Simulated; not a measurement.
# Ba2MnTeO6, r2SCAN: a self-consistent calculation at fixed positions

Program: an electronic-structure code (development build), plane waves with its own PAW datasets. The cell is a slab in vacuum. It was generated, and needn't be a real material.

## Input

Lengths are in Å, energies in eV and positions fractional. Keys for the starting density, mixing and convergence are left out.

```yaml
crystal:
  lattice:
    - [5.630811, 0.0, 0.0]
    - [-2.544372, -4.860841, 0.0]
    - [0.0, 0.0, 14.535796]
  atoms:
    - { symbol: Ba, position: [0.519699, 0.46263, 0.283602] }
    - { symbol: Ba, position: [0.870749, 0.120848, 0.125012] }
    - { symbol: Mn, position: [0.193644, 0.795469, 0.211149] }
    - { symbol: Te, position: [0.529316, 0.439713, 0.038727] }
    - { symbol: O, position: [0.985534, 0.968065, 0.295232] }
    - { symbol: O, position: [0.372734, 0.156639, 0.106901] }
    - { symbol: O, position: [0.384551, 0.613317, 0.114675] }
    - { symbol: O, position: [0.011277, 0.43481, 0.289412] }
    - { symbol: O, position: [0.537192, 0.95483, 0.293758] }
    - { symbol: O, position: [0.832377, 0.620909, 0.107194] }
kpoints:
  mp_grid: { grid: [4, 4, 1], shift: [0.0, 0.5, 0.0] }
magnetization:
  spin_polarized: true
scf:
  occupations: { method: fermi_dirac }
hamiltonian:
  pseudopotentials: { kind: paw }
  xc: r2scan
basis:
  ecutwfc: 500
```

## Result

- Free energy: -26238.6867 eV per cell, -2623.8687 eV per atom (its zero depends on the PAW datasets)
- Energy extrapolated to zero smearing: -26238.6624 eV per cell
- Valence electrons: 87
- k-points at the start of the run: 8
- Spin: collinear
- Total spin moment of the cell: about 3.0 μB

Electrons near each atom are the smooth valence density's integral over a sphere (radii in Å: Ba 1.40, Mn 1.40, Te 1.40, O 0.95). The spheres may overlap, only waves up to 11 Å⁻¹ are summed, and the values aren't ionic charges. The spin moments are the program's own, from other spheres that don't overlap.

| Atom | Electrons | Spin moment, μB |
|---|---|---|
| Ba 1 | 7.37 | 0.01 |
| Ba 2 | 7.40 | 0.01 |
| Mn 3 | 14.07 | 3.71 |
| Te 4 | 15.45 | 0.01 |
| O 5 | 5.42 | -0.53 |
| O 6 | 5.93 | 0.02 |
| O 7 | 5.77 | 0.01 |
| O 8 | 5.46 | -0.43 |
| O 9 | 5.46 | -0.42 |
| O 10 | 5.81 | 0.01 |

Long-wave Fourier components of the smooth valence density, as the integral over the cell of the density times exp(-iG·r), in electrons:

| h k l | d, Å | Re | Im |
|---|---|---|---|
| 0 0 1 | 14.536 | 32.1 | -62.6 |
| 0 0 2 | 7.268 | -18.8 | -25.9 |
| 1 0 0 | 4.989 | -9.42 | -5.64 |
| 0 1 0 | 4.861 | -9.00 | 5.06 |
| 0 0 3 | 4.845 | 4.33 | -1.39 |
| 1 -1 0 | 4.753 | 4.99 | -10.6 |
| 1 0 1 | 4.718 | -19.3 | -0.59 |
| 1 0 -1 | 4.718 | -4.41 | 0.26 |
| 0 1 1 | 4.610 | -3.01 | -2.29 |
| 0 1 -1 | 4.610 | -19.9 | -2.10 |
| 1 -1 1 | 4.518 | 4.73 | -5.00 |
| 1 -1 -1 | 4.518 | 14.8 | -12.7 |
| 1 0 2 | 4.113 | -18.1 | 14.6 |
| 1 0 -2 | 4.113 | -10.1 | 4.63 |

This state isn't known to be the ground state.
